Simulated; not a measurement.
# Pd4Sn4Sr4, a composed functional: a self-consistent calculation at fixed positions

Program: an electronic-structure code (development build), plane waves with its own PAW datasets. The cell is a known structure type with other elements put in, at an estimated volume. It was generated, and needn't be a real material.

## Input

Lengths are in Å, energies in eV and positions fractional. Keys for the starting density, mixing and convergence are left out.

```yaml
crystal:
  lattice:
    - [7.716509, 0.0, 0.0]
    - [0.0, 4.753545, 0.0]
    - [0.0, 0.0, 8.074787]
  atoms:
    - { symbol: Pd, position: [0.29831, 0.25, 0.39391] }
    - { symbol: Pd, position: [0.20169, 0.75, 0.89391] }
    - { symbol: Pd, position: [0.79831, 0.25, 0.10609] }
    - { symbol: Pd, position: [0.70169, 0.75, 0.60609] }
    - { symbol: Sn, position: [0.16234, 0.25, 0.07482] }
    - { symbol: Sn, position: [0.33766, 0.75, 0.57482] }
    - { symbol: Sn, position: [0.66234, 0.25, 0.42518] }
    - { symbol: Sn, position: [0.83766, 0.75, 0.92518] }
    - { symbol: Sr, position: [0.0183, 0.25, 0.68232] }
    - { symbol: Sr, position: [0.4817, 0.75, 0.18232] }
    - { symbol: Sr, position: [0.5183, 0.25, 0.81768] }
    - { symbol: Sr, position: [0.9817, 0.75, 0.31768] }
kpoints:
  mp_grid: { grid: [3, 4, 3], shift: [0.5, 0.5, 0.5] }
magnetization:
  spin_polarized: false
scf:
  occupations: { method: gaussian, width: 0.0119 }
  lower_state_search: "off"
hamiltonian:
  pseudopotentials: { kind: paw }
  xc: { exchange: { rpbe: 0.72, rpw86: 0.28 }, correlation: pbe }
basis:
  ecutwfc: 420
```

## Result

- Free energy: -66387.6783 eV per cell, -5532.3065 eV per atom (its zero depends on the PAW datasets)
- Energy extrapolated to zero smearing: -66387.6780 eV per cell
- Valence electrons: 168
- k-points at the start of the run: 8
- Spin: not polarised

Electrons near each atom are the smooth valence density's integral over a sphere (radii in Å: Pd 1.40, Sn 1.40, Sr 1.40). The spheres may overlap, only waves up to 11 Å⁻¹ are summed, and the values aren't ionic charges.

| Atom | Electrons |
|---|---|
| Pd 1 | 17.30 |
| Pd 2 | 17.30 |
| Pd 3 | 17.30 |
| Pd 4 | 17.30 |
| Sn 5 | 12.31 |
| Sn 6 | 12.31 |
| Sn 7 | 12.31 |
| Sn 8 | 12.31 |
| Sr 9 | 8.08 |
| Sr 10 | 8.08 |
| Sr 11 | 8.08 |
| Sr 12 | 8.08 |

Long-wave Fourier components of the smooth valence density, as its integral over the cell times exp(-iG·r), in electrons:

| h k l | d, Å | Re | Im |
|---|---|---|---|
| 1 0 1 | 5.579 | 24.3 | 0.00 |
| 1 0 -1 | 5.579 | 24.3 | 0.00 |
| 0 1 1 | 4.096 | -30.8 | 0.00 |
| 0 1 -1 | 4.096 | 30.8 | 0.00 |
| 0 0 2 | 4.037 | 20.6 | 0.00 |
| 2 0 0 | 3.858 | -40.1 | 0.00 |
| 1 1 1 | 3.618 | 12.2 | 0.00 |
| 1 1 -1 | 3.618 | 12.2 | 0.00 |
| 1 -1 1 | 3.618 | -12.2 | 0.00 |
| 1 -1 -1 | 3.618 | -12.2 | 0.00 |
| 1 0 2 | 3.577 | 21.4 | 0.00 |
| 1 0 -2 | 3.577 | -21.4 | 0.00 |
| 2 0 1 | 3.481 | 7.94 | 0.00 |
| 2 0 -1 | 3.481 | -7.94 | 0.00 |

This state isn't known to be the ground state.
